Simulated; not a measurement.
# La2PdF4, a composed functional: a self-consistent calculation at fixed positions

Program: an electronic-structure code (development build), plane waves with its own PAW datasets. The cell is a known structure type with other elements put in, at an estimated volume. It was generated, and needn't be a real material.

## Input

Lengths are in Å, energies in eV and positions fractional. Keys for the starting density, mixing and convergence are left out.

```yaml
crystal:
  lattice:
    - [0.0, 4.28973, 0.0]
    - [4.28973, 0.0, 0.0]
    - [2.144865, 2.144865, -6.675265]
  atoms:
    - { symbol: La, position: [0.351, 0.351, 0.298] }
    - { symbol: La, position: [0.649, 0.649, 0.702] }
    - { symbol: Pd, position: [0.0, 0.0, 0.0] }
    - { symbol: F, position: [0.5, 0.0, 0.0] }
    - { symbol: F, position: [0.0, 0.5, 0.0] }
    - { symbol: F, position: [0.75, 0.25, 0.5] }
    - { symbol: F, position: [0.25, 0.75, 0.5] }
kpoints:
  mp_grid: { grid: [3, 3, 2], shift: [0, 0, 0] }
magnetization:
  spin_polarized: false
scf:
  occupations: { method: gaussian, width: 0.031 }
hamiltonian:
  pseudopotentials: { kind: paw }
  xc:
    exchange: pbe
    correlation: pbe
    exx: { coeff: 0.378, omega: 0.286 }
basis:
  ecutwfc: 420
```

## Result

The hybrid ran on the mesh above. Its free energy and density were then corrected to a 5×5×3 mesh, by adding the change that a PBE run showed between the two meshes.

- Free energy: -22727.9217 eV per cell, -3246.8460 eV per atom (its zero depends on the PAW datasets)
- Valence electrons: 68
- k-points at the start of the run: 8
- Spin: not polarised

Electrons near each atom are the smooth valence density's integral over a sphere (radii in Å: La 1.40, Pd 1.40, F 0.96). The spheres may overlap, only waves up to 11 Å⁻¹ are summed, and the values aren't ionic charges.

| Atom | Electrons |
|---|---|
| La 1 | 8.00 |
| La 2 | 8.00 |
| Pd 3 | 17.43 |
| F 4 | 6.76 |
| F 5 | 6.76 |
| F 6 | 6.78 |
| F 7 | 6.78 |

Long-wave Fourier components of the smooth valence density, as its integral over the cell times exp(-iG·r), in electrons:

| h k l | d, Å | Re | Im |
|---|---|---|---|
| 0 0 1 | 6.675 | 11.4 | 0.00 |
| 0 1 0 | 4.084 | 7.37 | 0.00 |
| 1 0 0 | 4.084 | 7.37 | 0.00 |
| 0 1 1 | 4.084 | 7.36 | 0.00 |
| 1 0 1 | 4.084 | 7.36 | 0.00 |
| 0 0 2 | 3.338 | 27.9 | 0.00 |
| 0 1 -1 | 3.088 | 19.7 | 0.00 |
| 1 0 -1 | 3.088 | 19.7 | 0.00 |
| 0 1 2 | 3.088 | 19.7 | 0.00 |
| 1 0 2 | 3.088 | 19.7 | 0.00 |
| 1 1 1 | 3.033 | -1.97 | 0.00 |
| 1 -1 0 | 3.033 | -1.97 | 0.00 |
| 1 1 0 | 2.762 | 8.94 | 0.00 |
| 1 1 2 | 2.762 | 8.92 | 0.00 |

This state isn't known to be the ground state.
